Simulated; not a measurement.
# TmSb, r2SCAN: a self-consistent calculation at fixed positions

Program: an electronic-structure code (development build), plane waves with its own PAW datasets. The cell is a known structure type with other elements put in, at an estimated volume. It was generated, and needn't be a real material.

## Input

Lengths are in Å, energies in eV and positions fractional. Keys for the starting density, mixing and convergence are left out.

```yaml
crystal:
  lattice:
    - [0.0, 2.964177, 2.964177]
    - [2.964177, 0.0, 2.964177]
    - [2.964177, 2.964177, 0.0]
  atoms:
    - { symbol: Tm, position: [0.5, 0.5, 0.5] }
    - { symbol: Sb, position: [0.0, 0.0, 0.0] }
kpoints:
  mp_grid: { grid: [5, 5, 5], shift: [0.0, 0.0, 0.0] }
magnetization:
  spin_polarized: false
scf:
  occupations: { method: fermi_dirac }
  lower_state_search: standard
hamiltonian:
  pseudopotentials: { kind: paw }
  xc: r2scan
basis:
  ecutwfc: 500
```

## Result

- Free energy: -19423.1338 eV per cell, -9711.5669 eV per atom (its zero depends on the PAW datasets)
- Energy extrapolated to zero smearing: -19422.9801 eV per cell
- Valence electrons: 38
- k-points at the start of the run: 63 (the crystal's symmetry wasn't imposed)
- Spin: not polarised

Electrons near each atom are the smooth valence density's integral over a sphere (radii in Å: Tm 1.40, Sb 1.40). The spheres may overlap, only waves up to 11 Å⁻¹ are summed, and the values aren't ionic charges.

| Atom | Electrons |
|---|---|
| Tm 1 | 20.98 |
| Sb 2 | 13.35 |

Long-wave Fourier components of the smooth valence density, as its integral over the cell times exp(-iG·r), in electrons:

| h k l | d, Å | Re | Im |
|---|---|---|---|
| 0 0 1 | 3.423 | -6.97 | 0.00 |
| 0 1 0 | 3.423 | -6.96 | 0.00 |
| 1 0 0 | 3.423 | -6.97 | 0.00 |
| 1 1 1 | 3.423 | -6.97 | 0.00 |
| 0 1 1 | 2.964 | 24.4 | 0.00 |
| 1 0 1 | 2.964 | 24.4 | 0.00 |
| 1 1 0 | 2.964 | 24.4 | 0.00 |
| 0 1 -1 | 2.096 | 18.3 | 0.00 |
| 1 0 -1 | 2.096 | 18.3 | 0.00 |
| 1 1 2 | 2.096 | 18.3 | 0.00 |
| 1 -1 0 | 2.096 | 18.3 | 0.00 |
| 1 2 1 | 2.096 | 18.3 | 0.00 |
| 2 1 1 | 2.096 | 18.3 | 0.00 |
| 0 1 2 | 1.788 | -5.33 | 0.00 |

This state isn't known to be the ground state.
